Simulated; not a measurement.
# Si2Zr4, r2SCAN: a self-consistent calculation at fixed positions

Program: an electronic-structure code (development build), plane waves with its own PAW datasets. The cell is a crystal's, with a point defect. It was generated, and needn't be a real material.

## Input

Lengths are in Å, energies in eV and positions fractional. Keys for the starting density, mixing and convergence are left out.

```yaml
crystal:
  lattice:
    - [-0.072501, 0.075325, 5.386357]
    - [3.190009, -3.311991, 2.602631]
    - [3.211604, 3.261085, -2.691449]
  atoms:
    - { symbol: Si, position: [0.231927, 0.005448, 0.00132] }
    - { symbol: Zr, position: [0.760689, 0.998742, 0.000779] }
    - { symbol: Zr, position: [0.661209, 0.499581, 0.834613] }
    - { symbol: Zr, position: [0.170484, 0.172161, 0.504429] }
    - { symbol: Zr, position: [0.336064, 0.505417, 0.169025] }
    - { symbol: Si, position: [0.831936, 0.83233, 0.491493] }
kpoints:
  mp_grid: { grid: [4, 4, 4], shift: [0.0, 0.0, 0.0] }
magnetization:
  spin_polarized: false
scf:
  occupations: { method: cold, width: 0.0292 }
  lower_state_search: "off"
hamiltonian:
  pseudopotentials: { kind: paw }
  xc: r2scan
basis:
  ecutwfc: 500
```

## Result

- Free energy: -18058.5044 eV per cell, -3009.7507 eV per atom (its zero depends on the PAW datasets)
- Energy extrapolated to zero smearing: -18058.5042 eV per cell
- Valence electrons: 56
- k-points at the start of the run: 36
- Spin: not polarised

Electrons near each atom are the smooth valence density's integral over a sphere (radii in Å: Si 1.40, Zr 1.40). The spheres may overlap, only waves up to 11 Å⁻¹ are summed, and the values aren't ionic charges.

| Atom | Electrons |
|---|---|
| Si 1 | 3.75 |
| Zr 2 | 10.66 |
| Zr 3 | 10.20 |
| Zr 4 | 10.12 |
| Zr 5 | 10.18 |
| Si 6 | 3.17 |

Long-wave Fourier components of the smooth valence density, as its integral over the cell times exp(-iG·r), in electrons:

| h k l | d, Å | Re | Im |
|---|---|---|---|
| 0 1 0 | 4.645 | -0.92 | -5.40 |
| 0 0 1 | 4.575 | 8.77 | -0.05 |
| 1 0 0 | 4.241 | -2.79 | 0.66 |
| 1 0 -1 | 4.175 | 3.33 | 11.5 |
| 1 1 -1 | 4.128 | -1.59 | 11.0 |
| 1 1 0 | 4.066 | 3.81 | 1.00 |
| 0 1 -1 | 3.323 | -2.71 | 4.64 |
| 0 1 1 | 3.200 | -1.80 | 4.64 |
| 2 1 -1 | 2.692 | 10.2 | 0.32 |
| 1 -1 0 | 2.640 | 11.2 | 4.46 |
| 1 -1 -1 | 2.593 | -9.78 | 3.90 |
| 1 0 1 | 2.587 | -11.8 | 7.91 |
| 1 1 -2 | 2.561 | -11.8 | 0.49 |
| 1 2 -1 | 2.559 | 9.79 | 3.79 |

This state isn't known to be the ground state.
